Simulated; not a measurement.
# Ga4Ce2Mn2, PBE with spin-orbit coupling: a self-consistent calculation at fixed positions

Program: an electronic-structure code (development build), plane waves with its own PAW datasets. The cell is a known structure type with other elements put in, then strained and with its atoms displaced. It was generated, and needn't be a real material.

## Input

Lengths are in Å, energies in eV and positions fractional. Keys for the starting density, mixing and convergence are left out.

```yaml
crystal:
  lattice:
    - [4.228643, -0.021154, 0.000934]
    - [2.159402, -9.039437, 0.05961]
    - [-0.000916, 0.027234, -4.185013]
  atoms:
    - { symbol: Ga, position: [0.494802, 0.056648, 0.717199] }
    - { symbol: Ga, position: [0.538482, 0.94701, 0.249923] }
    - { symbol: Ce, position: [0.049396, 0.799954, 0.722337] }
    - { symbol: Ce, position: [0.927151, 0.204939, 0.215405] }
    - { symbol: Ga, position: [0.282357, 0.358365, 0.731796] }
    - { symbol: Ga, position: [0.654838, 0.667989, 0.232527] }
    - { symbol: Mn, position: [0.795089, 0.481166, 0.757543] }
    - { symbol: Mn, position: [0.255744, 0.506066, 0.267555] }
kpoints:
  mp_grid: { grid: [5, 2, 4], shift: [0.0, 0.0, 0.0] }
magnetization:
  noncollinear: true
  spin_orbit: true
scf:
  occupations: { method: fermi_dirac }
hamiltonian:
  pseudopotentials: { kind: paw_fr }
  xc: pbe
basis:
  ecutwfc: 420
```

## Result

- Free energy: -36093.6210 eV per cell, -4511.7026 eV per atom (its zero depends on the PAW datasets)
- Energy extrapolated to zero smearing: -36093.3068 eV per cell
- Valence electrons: 106
- k-points at the start of the run: 22
- Spin: spinor wavefunctions, with every site's spin moment under 0.01 μB

Electrons near each atom are the smooth valence density's integral over a sphere (radii in Å: Ga 1.40, Ce 1.40, Mn 1.40). The spheres may overlap, only waves up to 11 Å⁻¹ are summed, and the values aren't ionic charges.

| Atom | Electrons |
|---|---|
| Ga 1 | 12.42 |
| Ga 2 | 12.48 |
| Ce 3 | 9.30 |
| Ce 4 | 9.29 |
| Ga 5 | 12.59 |
| Ga 6 | 12.24 |
| Mn 7 | 14.55 |
| Mn 8 | 14.38 |

Long-wave Fourier components of the smooth valence density, as its integral over the cell times exp(-iG·r), in electrons:

| h k l | d, Å | Re | Im |
|---|---|---|---|
| 0 1 0 | 9.028 | -12.9 | -0.36 |
| 0 2 0 | 4.514 | 21.3 | 3.34 |
| 0 0 1 | 4.185 | -2.71 | -0.09 |
| 1 1 0 | 4.126 | -24.2 | 1.74 |
| 1 0 0 | 4.108 | -12.9 | 1.06 |
| 0 1 -1 | 3.816 | -14.5 | 1.56 |
| 0 1 1 | 3.778 | 12.5 | -1.33 |
| 1 2 0 | 3.476 | -4.06 | 2.57 |
| 1 -1 0 | 3.444 | -4.18 | 7.78 |
| 0 2 -1 | 3.089 | 11.1 | -3.83 |
| 0 2 1 | 3.049 | -16.2 | 0.85 |
| 0 3 0 | 3.009 | -0.48 | -6.83 |
| 1 1 -1 | 2.943 | 6.89 | -1.27 |
| 1 0 1 | 2.935 | 3.52 | 10.8 |

A later search on this cell and these settings reached a state 156 meV per atom lower, so the state above isn't the ground state. An open f shell has many self-consistent states, and a run often ends in a higher one.
